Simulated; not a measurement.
# PtDy, r2SCAN: a self-consistent calculation at fixed positions

Program: an electronic-structure code (development build), plane waves with its own PAW datasets. The cell is a known structure type with other elements put in, at an estimated volume. It was generated, and needn't be a real material.

## Input

Lengths are in Å, energies in eV and positions fractional. Keys for the starting density, mixing and convergence are left out.

```yaml
crystal:
  lattice:
    - [3.497498, 0.0, 0.0]
    - [0.0, 3.497498, 0.0]
    - [0.0, 0.0, 3.497498]
  atoms:
    - { symbol: Pt, position: [0.5, 0.5, 0.5] }
    - { symbol: Dy, position: [0.0, 0.0, 0.0] }
kpoints:
  mp_grid: { grid: [5, 5, 5], shift: [0.5, 0.5, 0.5] }
magnetization:
  spin_polarized: false
scf:
  occupations: { method: cold, width: 0.1548 }
hamiltonian:
  pseudopotentials: { kind: paw }
  xc: r2scan
basis:
  ecutwfc: 500
```

## Result

- Free energy: -23152.5461 eV per cell, -11576.2731 eV per atom (its zero depends on the PAW datasets)
- Energy extrapolated to zero smearing: -23152.5207 eV per cell
- Valence electrons: 38
- k-points at the start of the run: 63 (the crystal's symmetry wasn't imposed)
- Spin: not polarised

Electrons near each atom are the smooth valence density's integral over a sphere (radii in Å: Pt 1.40, Dy 1.40). The spheres may overlap, only waves up to 11 Å⁻¹ are summed, and the values aren't ionic charges.

| Atom | Electrons |
|---|---|
| Pt 1 | 17.01 |
| Dy 2 | 17.86 |

Long-wave Fourier components of the smooth valence density, as the integral over the cell of the density times exp(-iG·r), in electrons:

| h k l | d, Å | Re | Im |
|---|---|---|---|
| 0 0 1 | 3.498 | 1.49 | 0.00 |
| 0 1 0 | 3.498 | 1.49 | 0.00 |
| 1 0 0 | 3.498 | 1.49 | 0.00 |
| 0 1 1 | 2.473 | 19.6 | 0.00 |
| 0 1 -1 | 2.473 | 19.6 | 0.00 |
| 1 0 1 | 2.473 | 19.6 | 0.00 |
| 1 0 -1 | 2.473 | 19.6 | 0.00 |
| 1 1 0 | 2.473 | 19.6 | 0.00 |
| 1 -1 0 | 2.473 | 19.6 | 0.00 |
| 1 1 1 | 2.019 | 2.37 | 0.00 |
| 1 1 -1 | 2.019 | 2.37 | 0.00 |
| 1 -1 1 | 2.019 | 2.37 | 0.00 |
| 1 -1 -1 | 2.019 | 2.37 | 0.00 |
| 0 0 2 | 1.749 | 12.0 | 0.00 |

This state isn't known to be the ground state. Spin polarisation was switched off, and a magnetic state may lie much lower.
